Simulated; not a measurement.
# As2K6, a composed functional: a self-consistent calculation at fixed positions

Program: an electronic-structure code (development build), plane waves with its own PAW datasets. The cell is a known structure type with other elements put in, at an estimated volume. It was generated, and needn't be a real material.

## Input

Lengths are in Å, energies in eV and positions fractional. Keys for the starting density, mixing and convergence are left out.

```yaml
crystal:
  lattice:
    - [3.009648, 5.212858, 0.0]
    - [-3.009648, 5.212858, 0.0]
    - [0.0, 0.0, 10.652147]
  atoms:
    - { symbol: As, position: [0.3333, 0.3334, 0.25] }
    - { symbol: As, position: [0.6666, 0.6667, 0.75] }
    - { symbol: K, position: [0.0, 0.0, 0.25] }
    - { symbol: K, position: [0.0, 0.0, 0.75] }
    - { symbol: K, position: [0.3333, 0.3334, 0.583] }
    - { symbol: K, position: [0.6666, 0.6667, 0.083] }
    - { symbol: K, position: [0.3333, 0.3334, 0.917] }
    - { symbol: K, position: [0.6667, 0.6667, 0.417] }
kpoints:
  mp_grid: { grid: [4, 4, 2], shift: [0.0, 0.0, 0.5] }
magnetization:
  spin_polarized: false
scf:
  occupations: { method: methfessel_paxton, width: 0.0128 }
  lower_state_search: "off"
hamiltonian:
  pseudopotentials: { kind: paw }
  xc: { exchange: { rpw86: 0.36, rpbe: 0.64 }, correlation: pbe }
basis:
  ecutwfc: 420
```

## Result

- Free energy: -19027.4393 eV per cell, -2378.4299 eV per atom (its zero depends on the PAW datasets)
- Energy extrapolated to zero smearing: -19027.4393 eV per cell
- Valence electrons: 84
- k-points at the start of the run: 16
- Spin: not polarised

Electrons near each atom are the smooth valence density's integral over a sphere (radii in Å: As 1.40, K 1.40). The spheres may overlap, only waves up to 11 Å⁻¹ are summed, and the values aren't ionic charges.

| Atom | Electrons |
|---|---|
| As 1 | 13.82 |
| As 2 | 13.82 |
| K 3 | 7.83 |
| K 4 | 7.83 |
| K 5 | 7.82 |
| K 6 | 7.82 |
| K 7 | 7.82 |
| K 8 | 7.82 |

Long-wave Fourier components of the smooth valence density, as its integral over the cell times exp(-iG·r), in electrons:

| h k l | d, Å | Re | Im |
|---|---|---|---|
| 0 0 2 | 5.326 | -26.8 | 0.00 |
| 0 1 0 | 5.213 | -13.4 | 0.01 |
| 1 0 0 | 5.213 | -13.4 | -0.01 |
| 1 1 0 | 5.213 | -13.4 | 0.00 |
| 0 1 1 | 4.682 | -10.6 | 0.00 |
| 0 1 -1 | 4.682 | 10.6 | 0.00 |
| 1 0 1 | 4.682 | -10.6 | -0.01 |
| 1 0 -1 | 4.682 | 10.6 | 0.00 |
| 1 1 1 | 4.682 | 10.6 | 0.00 |
| 1 1 -1 | 4.682 | -10.6 | 0.00 |
| 0 1 2 | 3.725 | -6.51 | 0.00 |
| 0 1 -2 | 3.725 | -6.51 | 0.00 |
| 1 0 2 | 3.725 | -6.51 | 0.01 |
| 1 0 -2 | 3.725 | -6.50 | 0.00 |

This state isn't known to be the ground state.
